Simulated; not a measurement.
# Pt4Si4Yb2, PBE +U: a self-consistent calculation at fixed positions

Program: an electronic-structure code (development build), plane waves with its own PAW datasets. The cell matches entry 1538211 of the Crystallography Open Database, at 0.970 times its volume per atom.

## Input

Lengths are in Å, energies in eV and positions fractional. Keys for the starting density, mixing and convergence are left out.

```yaml
crystal:
  lattice:
    - [0.0, 0.0, 9.80887716]
    - [-4.08040817, 4.08040817, 0.0]
    - [2.04020408, 2.04020408, -4.90443858]
  atoms:
    - { symbol: Pt, position: [0.0, 0.75, 0.5] }
    - { symbol: Pt, position: [0.5, 0.25, 0.5] }
    - { symbol: Pt, position: [0.0, 0.25, 0.5] }
    - { symbol: Pt, position: [0.5, 0.75, 0.5] }
    - { symbol: Si, position: [0.375, 0.0, 0.0] }
    - { symbol: Si, position: [0.875, 0.5, 0.0] }
    - { symbol: Si, position: [0.125, 0.5, 0.0] }
    - { symbol: Si, position: [0.625, 0.0, 0.0] }
    - { symbol: Yb, position: [0.0, 0.0, 0.0] }
    - { symbol: Yb, position: [0.5, 0.5, 0.0] }
kpoints:
  mp_grid: { grid: [4, 3, 6], shift: [0.0, 0.5, 0.5] }
magnetization:
  spin_polarized: true
scf:
  occupations: { method: fermi_dirac }
hamiltonian:
  pseudopotentials: { kind: paw }
  xc: pbe
  hubbard:
    projectors: all-electron-ortho-atomic
    sites: [{ species: Yb, l: f, u: 6.66, j: 0.8 }]
basis:
  ecutwfc: 420
```

## Result

- Free energy: -80232.8604 eV per cell, -8023.2860 eV per atom (its zero depends on the PAW datasets)
- Energy extrapolated to zero smearing: -80232.7543 eV per cell
- Valence electrons: 136
- k-points at the start of the run: 24
- Spin: collinear, with every site's spin moment under 0.01 μB

Electrons near each atom are the smooth valence density's integral over a sphere (radii in Å: Pt 1.40, Si 1.40, Yb 1.40). The spheres may overlap, only waves up to 11 Å⁻¹ are summed, and the values aren't ionic charges.

| Atom | Electrons |
|---|---|
| Pt 1 | 17.39 |
| Pt 2 | 17.39 |
| Pt 3 | 17.39 |
| Pt 4 | 17.39 |
| Si 5 | 4.04 |
| Si 6 | 4.04 |
| Si 7 | 4.04 |
| Si 8 | 4.04 |
| Yb 9 | 22.20 |
| Yb 10 | 22.20 |

Long-wave Fourier components of the smooth valence density, as its integral over the cell times exp(-iG·r), in electrons:

| h k l | d, Å | Re | Im |
|---|---|---|---|
| 2 0 -1 | 4.904 | -18.0 | 0.00 |
| 1 1 0 | 3.767 | 32.1 | 0.00 |
| 1 1 -1 | 3.767 | 32.1 | 0.00 |
| 1 -1 0 | 3.767 | 32.1 | 0.00 |
| 1 -1 -1 | 3.767 | 32.1 | 0.00 |
| 0 2 0 | 2.885 | -5.82 | 0.00 |
| 0 0 1 | 2.885 | -5.79 | 0.00 |
| 3 1 -2 | 2.551 | 31.4 | 0.00 |
| 3 -1 -2 | 2.551 | 31.4 | 0.00 |
| 3 1 -1 | 2.551 | 31.4 | 0.00 |
| 3 -1 -1 | 2.551 | 31.4 | 0.00 |
| 2 2 -1 | 2.487 | 64.5 | 0.00 |
| 2 -2 -1 | 2.487 | 64.5 | 0.00 |
| 2 0 0 | 2.487 | 64.5 | 0.00 |

This state isn't known to be the ground state.
